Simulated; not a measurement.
# P2Eu2Au2, PBE0: a self-consistent calculation at fixed positions

Program: an electronic-structure code (development build), plane waves with its own PAW datasets. The cell is strained, with displaced atoms. It was generated, and needn't be a real material.

## Input

Lengths are in Å, energies in eV and positions fractional. Keys for the starting density, mixing and convergence are left out.

```yaml
crystal:
  lattice:
    - [4.1899, 0.017981, -0.009139]
    - [-2.079378, 3.760497, 0.037794]
    - [-0.017498, 0.073455, 8.341081]
  atoms:
    - { symbol: P, position: [0.285648, 0.62948, 0.221465], spin: 0.0 }
    - { symbol: P, position: [0.702786, 0.317278, 0.7461], spin: 0.0 }
    - { symbol: Eu, position: [0.012544, 0.992824, 0.023884], spin: 7.0 }
    - { symbol: Eu, position: [0.029848, 0.001142, 0.478523], spin: 7.0 }
    - { symbol: Au, position: [0.307552, 0.628533, 0.739845], spin: 0.0 }
    - { symbol: Au, position: [0.669094, 0.361506, 0.240887], spin: 0.0 }
kpoints:
  mp_grid: { grid: [5, 5, 2], shift: [0, 0, 0] }
magnetization:
  spin_polarized: true
scf:
  occupations: { method: fermi_dirac }
hamiltonian:
  pseudopotentials: { kind: paw }
  xc: pbe0
basis:
  ecutwfc: 420
```

## Result

- Free energy: -45350.6706 eV per cell, -7558.4451 eV per atom (its zero depends on the PAW datasets)
- Energy extrapolated to zero smearing: -45350.6653 eV per cell
- Valence electrons: 82
- k-points at the start of the run: 26
- Spin: collinear
- Total spin moment of the cell: about 14.1 μB

Electrons near each atom are the smooth valence density's integral over a sphere (radii in Å: P 1.39, Eu 1.40, Au 1.40). The spheres may overlap, only waves up to 11 Å⁻¹ are summed, and the values aren't ionic charges. The spin moments are the program's own, from other spheres that don't overlap.

| Atom | Electrons | Spin moment, μB |
|---|---|---|
| P 1 | 4.92 | -0.04 |
| P 2 | 4.76 | -0.04 |
| Eu 3 | 14.91 | 6.84 |
| Eu 4 | 14.85 | 6.91 |
| Au 5 | 18.09 | -0.01 |
| Au 6 | 18.20 | -0.01 |

Long-wave Fourier components of the smooth valence density, as its integral over the cell times exp(-iG·r), in electrons:

| h k l | d, Å | Re | Im |
|---|---|---|---|
| 0 0 1 | 8.340 | 0.55 | -4.28 |
| 0 0 2 | 4.170 | -11.3 | -5.15 |
| 0 1 0 | 3.769 | 1.71 | -0.63 |
| 1 0 0 | 3.675 | 9.82 | -3.98 |
| 1 -1 0 | 3.649 | 8.39 | -3.45 |
| 0 1 1 | 3.458 | -15.7 | -3.34 |
| 0 1 -1 | 3.412 | 15.2 | 2.84 |
| 1 0 1 | 3.369 | 18.4 | 0.60 |
| 1 -1 -1 | 3.358 | 20.6 | 4.04 |
| 1 0 -1 | 3.357 | -18.4 | 3.58 |
| 1 -1 1 | 3.328 | -20.6 | -4.88 |
| 0 1 2 | 2.821 | 34.6 | 3.07 |
| 0 0 3 | 2.780 | -0.55 | -7.74 |
| 0 1 -2 | 2.772 | 32.9 | -0.79 |

This state isn't known to be the ground state.
